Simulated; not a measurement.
# V8Ru2, r2SCAN: a self-consistent calculation at fixed positions

Program: an electronic-structure code (development build), plane waves with its own PAW datasets. The cell is a known structure type with other elements put in, at an estimated volume. It was generated, and needn't be a real material.

## Input

Lengths are in Å, energies in eV and positions fractional. Keys for the starting density, mixing and convergence are left out.

```yaml
crystal:
  lattice:
    - [-3.627895, 3.627895, 3.334583]
    - [3.627895, -3.627895, 3.334583]
    - [3.627895, 3.627895, -3.334583]
  atoms:
    - { symbol: V, position: [0.2351, 0.9308, 0.3043] }
    - { symbol: V, position: [0.6808, 0.8765, 0.1957] }
    - { symbol: V, position: [0.6265, 0.9308, 0.6957] }
    - { symbol: V, position: [0.6808, 0.4851, 0.8043] }
    - { symbol: V, position: [0.5149, 0.3192, 0.1957] }
    - { symbol: V, position: [0.0692, 0.7649, 0.6957] }
    - { symbol: V, position: [0.1235, 0.3192, 0.8043] }
    - { symbol: V, position: [0.0692, 0.3735, 0.3043] }
    - { symbol: Ru, position: [0.0, 0.0, 0.0] }
    - { symbol: Ru, position: [0.75, 0.25, 0.5] }
kpoints:
  mp_grid: { grid: [4, 4, 4], shift: [0.0, 0.0, 0.0] }
magnetization:
  spin_polarized: false
scf:
  occupations: { method: tetrahedron }
  lower_state_search: "off"
hamiltonian:
  pseudopotentials: { kind: paw }
  xc: r2scan
basis:
  ecutwfc: 500
```

## Result

- Free energy: -35109.1994 eV per cell, -3510.9199 eV per atom (its zero depends on the PAW datasets)
- Valence electrons: 136
- k-points at the start of the run: 13
- Spin: not polarised

Electrons near each atom are the smooth valence density's integral over a sphere (radii in Å: V 1.40, Ru 1.40). The spheres may overlap, only waves up to 11 Å⁻¹ are summed, and the values aren't ionic charges.

| Atom | Electrons |
|---|---|
| V 1 | 12.19 |
| V 2 | 12.19 |
| V 3 | 12.19 |
| V 4 | 12.19 |
| V 5 | 12.19 |
| V 6 | 12.19 |
| V 7 | 12.19 |
| V 8 | 12.19 |
| Ru 9 | 16.07 |
| Ru 10 | 16.07 |

Long-wave Fourier components of the smooth valence density, as its integral over the cell times exp(-iG·r), in electrons:

| h k l | d, Å | Re | Im |
|---|---|---|---|
| 0 1 0 | 4.910 | 14.0 | -14.0 |
| 0 1 -1 | 4.910 | 14.0 | 14.0 |
| 1 0 0 | 4.910 | 14.0 | 14.0 |
| 1 0 -1 | 4.910 | 14.0 | -14.0 |
| 1 -1 1 | 3.628 | 30.9 | 0.00 |
| 1 -1 -1 | 3.628 | 30.9 | 0.00 |
| 0 1 1 | 2.918 | -3.94 | -3.94 |
| 0 1 -2 | 2.918 | -3.94 | 3.94 |
| 1 0 1 | 2.918 | -3.94 | 3.94 |
| 1 0 -2 | 2.918 | -3.94 | -3.94 |
| 1 -2 0 | 2.918 | -3.94 | 3.94 |
| 1 -2 1 | 2.918 | -3.94 | -3.94 |
| 2 -1 0 | 2.918 | -3.94 | 3.94 |
| 2 -1 -1 | 2.918 | -3.94 | -3.94 |

This state isn't known to be the ground state.
